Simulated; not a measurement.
# Sr2MoMgO6, a composed functional: a self-consistent calculation at fixed positions

Program: an electronic-structure code (development build), plane waves with its own PAW datasets. The cell is strained, with displaced atoms. It was generated, and needn't be a real material.

## Input

Lengths are in Å, energies in eV and positions fractional. Keys for the starting density, mixing and convergence are left out.

```yaml
crystal:
  lattice:
    - [-0.002101, 5.536506, -0.000894]
    - [5.536019, -0.000649, 0.001172]
    - [2.766812, 2.767048, -3.936548]
  atoms:
    - { symbol: Sr, position: [0.296453, 0.767983, 0.471688] }
    - { symbol: Sr, position: [0.773958, 0.284943, 0.448986] }
    - { symbol: Mo, position: [0.992045, 0.002785, 0.016245] }
    - { symbol: Mg, position: [0.478426, 0.484293, 0.037332] }
    - { symbol: O, position: [0.213544, 0.221228, 0.543276] }
    - { symbol: O, position: [0.754043, 0.790921, 0.492561] }
    - { symbol: O, position: [0.213314, 0.259855, 0.010941] }
    - { symbol: O, position: [0.814684, 0.752738, 0.960557] }
    - { symbol: O, position: [0.305934, 0.827452, 0.956104] }
    - { symbol: O, position: [0.717002, 0.232042, 0.979548] }
kpoints:
  mp_grid: { grid: [4, 4, 5], shift: [0.0, 0.0, 0.0] }
magnetization:
  spin_polarized: false
scf:
  occupations: { method: fermi_dirac }
  lower_state_search: "off"
hamiltonian:
  pseudopotentials: { kind: paw }
  xc:
    exchange: { pbe: { weight: 1.0, kappa: 0.732, mu: 0.2543 } }
    correlation: { pbe: { weight: 1.0, beta: 0.0812 } }
basis:
  ecutwfc: 420
```

## Result

- Free energy: -17440.9452 eV per cell, -1744.0945 eV per atom (its zero depends on the PAW datasets)
- Energy extrapolated to zero smearing: -17440.9452 eV per cell
- Valence electrons: 80
- k-points at the start of the run: 42
- Spin: not polarised

Electrons near each atom are the smooth valence density's integral over a sphere (radii in Å: Sr 1.40, Mo 1.40, Mg 1.40, O 0.95). The spheres may overlap, only waves up to 11 Å⁻¹ are summed, and the values aren't ionic charges.

| Atom | Electrons |
|---|---|
| Sr 1 | 8.09 |
| Sr 2 | 8.10 |
| Mo 3 | 13.93 |
| Mg 4 | 9.93 |
| O 5 | 5.80 |
| O 6 | 5.74 |
| O 7 | 5.79 |
| O 8 | 5.74 |
| O 9 | 5.73 |
| O 10 | 5.74 |

Long-wave Fourier components of the smooth valence density, as its integral over the cell times exp(-iG·r), in electrons:

| h k l | d, Å | Re | Im |
|---|---|---|---|
| 0 1 0 | 4.529 | 6.51 | -1.57 |
| 1 0 0 | 4.529 | 2.80 | -0.32 |
| 1 0 1 | 4.529 | 3.73 | 0.10 |
| 0 1 1 | 4.528 | 1.53 | -0.04 |
| 0 0 1 | 3.937 | 15.4 | -1.66 |
| 1 -1 0 | 3.916 | 14.7 | 1.36 |
| 1 1 1 | 3.914 | 14.2 | 0.41 |
| 1 -1 1 | 2.776 | 13.7 | -2.60 |
| 1 -1 -1 | 2.776 | 12.0 | -1.95 |
| 1 1 0 | 2.776 | 12.1 | -2.68 |
| 1 1 2 | 2.775 | 12.4 | 0.20 |
| 2 0 1 | 2.768 | 15.1 | -0.36 |
| 0 2 1 | 2.768 | 14.4 | -2.26 |
| 0 1 -1 | 2.372 | 1.14 | -3.25 |

This state isn't known to be the ground state.
